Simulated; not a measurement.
# Gd4In4Pd8, PBE: a self-consistent calculation at fixed positions

Program: an electronic-structure code (development build), plane waves with its own PAW datasets. The cell is disordered. It was generated, and needn't be a real material.

## Input

Lengths are in Å, energies in eV and positions fractional. Keys for the starting density, mixing and convergence are left out.

```yaml
crystal:
  lattice:
    - [6.946118, -0.54086, -0.423371]
    - [-0.14685, 6.393923, 1.228678]
    - [-0.144045, -0.430348, 6.986944]
  atoms:
    - { symbol: Gd, position: [0.373823, 0.31656, 0.21784] }
    - { symbol: Gd, position: [0.687838, 0.034615, 0.387125] }
    - { symbol: Gd, position: [0.808184, 0.402883, 0.622303] }
    - { symbol: Gd, position: [0.392048, 0.205706, 0.792666] }
    - { symbol: In, position: [0.318333, 0.915481, 0.519453] }
    - { symbol: In, position: [0.543339, 0.662069, 0.681002] }
    - { symbol: In, position: [0.080348, 0.182125, 0.477003] }
    - { symbol: In, position: [0.300328, 0.76461, 0.886178] }
    - { symbol: Pd, position: [0.202982, 0.532698, 0.584324] }
    - { symbol: Pd, position: [0.753439, 0.362489, 0.082572] }
    - { symbol: Pd, position: [0.669807, 0.921808, 0.909837] }
    - { symbol: Pd, position: [0.947311, 0.777651, 0.782041] }
    - { symbol: Pd, position: [0.069088, 0.348741, 0.941431] }
    - { symbol: Pd, position: [0.668397, 0.635871, 0.2742] }
    - { symbol: Pd, position: [0.243375, 0.707198, 0.237314] }
    - { symbol: Pd, position: [0.980019, 0.782697, 0.425564] }
kpoints:
  mp_grid: { grid: [3, 3, 3], shift: [0.0, 0.5, 0.5] }
magnetization:
  spin_polarized: false
scf:
  occupations: { method: fermi_dirac }
  lower_state_search: "off"
hamiltonian:
  pseudopotentials: { kind: paw }
  xc: pbe
basis:
  ecutwfc: 420
```

## Result

- Free energy: -115471.4036 eV per cell, -7216.9627 eV per atom (its zero depends on the PAW datasets)
- Energy extrapolated to zero smearing: -115469.7782 eV per cell
- Valence electrons: 268
- k-points at the start of the run: 14
- Spin: not polarised

Electrons near each atom are the smooth valence density's integral over a sphere (radii in Å: Gd 1.40, In 1.40, Pd 1.40). The spheres may overlap, only waves up to 11 Å⁻¹ are summed, and the values aren't ionic charges.

| Atom | Electrons |
|---|---|
| Gd 1 | 16.08 |
| Gd 2 | 16.12 |
| Gd 3 | 16.15 |
| Gd 4 | 16.11 |
| In 5 | 12.27 |
| In 6 | 12.05 |
| In 7 | 11.92 |
| In 8 | 11.96 |
| Pd 9 | 17.82 |
| Pd 10 | 17.33 |
| Pd 11 | 17.34 |
| Pd 12 | 17.39 |
| Pd 13 | 17.33 |
| Pd 14 | 17.41 |
| Pd 15 | 17.49 |
| Pd 16 | 17.79 |

Long-wave Fourier components of the smooth valence density, as its integral over the cell times exp(-iG·r), in electrons:

| h k l | d, Å | Re | Im |
|---|---|---|---|
| 0 0 1 | 6.930 | -18.3 | 9.11 |
| 1 0 0 | 6.924 | 3.41 | -2.03 |
| 0 1 0 | 6.425 | -20.5 | 19.9 |
| 1 0 -1 | 5.060 | -20.2 | -1.61 |
| 0 1 1 | 5.025 | -7.45 | -14.0 |
| 1 -1 0 | 4.967 | -13.4 | 1.59 |
| 1 0 1 | 4.751 | -7.17 | 18.9 |
| 1 1 0 | 4.489 | -10.7 | 13.0 |
| 0 1 -1 | 4.451 | -4.59 | -23.0 |
| 1 -1 -1 | 4.332 | -1.31 | 14.5 |
| 1 1 1 | 3.845 | -7.08 | -25.6 |
| 1 -1 1 | 3.796 | -7.85 | 2.51 |
| 1 1 -1 | 3.694 | -11.7 | 16.6 |
| 0 0 2 | 3.465 | -8.05 | 18.7 |

This state isn't known to be the ground state.
